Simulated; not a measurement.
# Ga4F8O2S2, r2SCAN: a self-consistent calculation at fixed positions

Program: an electronic-structure code (development build), plane waves with its own PAW datasets. The cell is a known structure type with other elements put in, at an estimated volume. It was generated, and needn't be a real material.

## Input

Lengths are in Å, energies in eV and positions fractional. Keys for the starting density, mixing and convergence are left out.

```yaml
crystal:
  lattice:
    - [5.686151, 0.0, 0.0]
    - [2.843076, -6.217142, 0.0]
    - [0.0, 0.0, -6.090339]
  atoms:
    - { symbol: Ga, position: [0.56461, 0.87078, 0.75] }
    - { symbol: Ga, position: [0.43539, 0.12922, 0.25] }
    - { symbol: F, position: [0.114, 0.2166, 0.9481] }
    - { symbol: F, position: [0.886, 0.7834, 0.4481] }
    - { symbol: F, position: [0.3306, 0.7834, 0.0519] }
    - { symbol: F, position: [0.6694, 0.2166, 0.5519] }
    - { symbol: F, position: [0.886, 0.7834, 0.0519] }
    - { symbol: F, position: [0.114, 0.2166, 0.5519] }
    - { symbol: F, position: [0.6694, 0.2166, 0.9481] }
    - { symbol: F, position: [0.3306, 0.7834, 0.4481] }
    - { symbol: Ga, position: [0.24244, 0.51512, 0.75] }
    - { symbol: Ga, position: [0.75756, 0.48488, 0.25] }
    - { symbol: O, position: [0.7729, 0.4542, 0.75] }
    - { symbol: O, position: [0.2271, 0.5458, 0.25] }
    - { symbol: S, position: [0.89406, 0.21188, 0.75] }
    - { symbol: S, position: [0.10594, 0.78812, 0.25] }
kpoints:
  mp_grid: { grid: [4, 3, 3], shift: [0.0, 0.5, 0.5] }
magnetization:
  spin_polarized: false
scf:
  occupations: { method: fermi_dirac }
  lower_state_search: "off"
hamiltonian:
  pseudopotentials: { kind: paw }
  xc: r2scan
total_charge: -2
basis:
  ecutwfc: 500
```

## Result

- Free energy: -24561.9726 eV per cell, -1535.1233 eV per atom (its zero depends on the PAW datasets)
- Energy extrapolated to zero smearing: -24561.8568 eV per cell
- Valence electrons: 134
- k-points at the start of the run: 14
- Spin: not polarised

Electrons near each atom are the smooth valence density's integral over a sphere (radii in Å: Ga 1.40, F 0.96, O 0.95, S 1.32). The spheres may overlap, only waves up to 11 Å⁻¹ are summed, and the values aren't ionic charges.

| Atom | Electrons |
|---|---|
| Ga 1 | 11.69 |
| Ga 2 | 11.69 |
| F 3 | 6.81 |
| F 4 | 6.81 |
| F 5 | 6.81 |
| F 6 | 6.81 |
| F 7 | 6.81 |
| F 8 | 6.81 |
| F 9 | 6.81 |
| F 10 | 6.81 |
| Ga 11 | 11.62 |
| Ga 12 | 11.62 |
| O 13 | 5.96 |
| O 14 | 5.96 |
| S 15 | 7.70 |
| S 16 | 7.70 |

Long-wave Fourier components of the smooth valence density, as its integral over the cell times exp(-iG·r), in electrons:

| h k l | d, Å | Re | Im |
|---|---|---|---|
| 0 1 0 | 6.217 | -4.55 | 0.00 |
| 1 0 0 | 5.171 | -4.30 | 0.00 |
| 1 1 0 | 5.171 | -4.30 | 0.00 |
| 0 1 1 | 4.351 | 8.28 | 0.00 |
| 0 1 -1 | 4.351 | -8.28 | 0.00 |
| 1 0 1 | 3.942 | -3.54 | 0.00 |
| 1 0 -1 | 3.942 | 3.54 | 0.00 |
| 1 1 1 | 3.942 | 3.54 | 0.00 |
| 1 1 -1 | 3.942 | -3.54 | 0.00 |
| 1 -1 0 | 3.349 | -19.0 | 0.00 |
| 1 2 0 | 3.349 | -19.0 | 0.00 |
| 0 2 0 | 3.109 | -19.5 | 0.00 |
| 0 0 2 | 3.045 | -15.5 | 0.00 |
| 1 -1 1 | 2.935 | -32.6 | 0.00 |

This state isn't known to be the ground state.
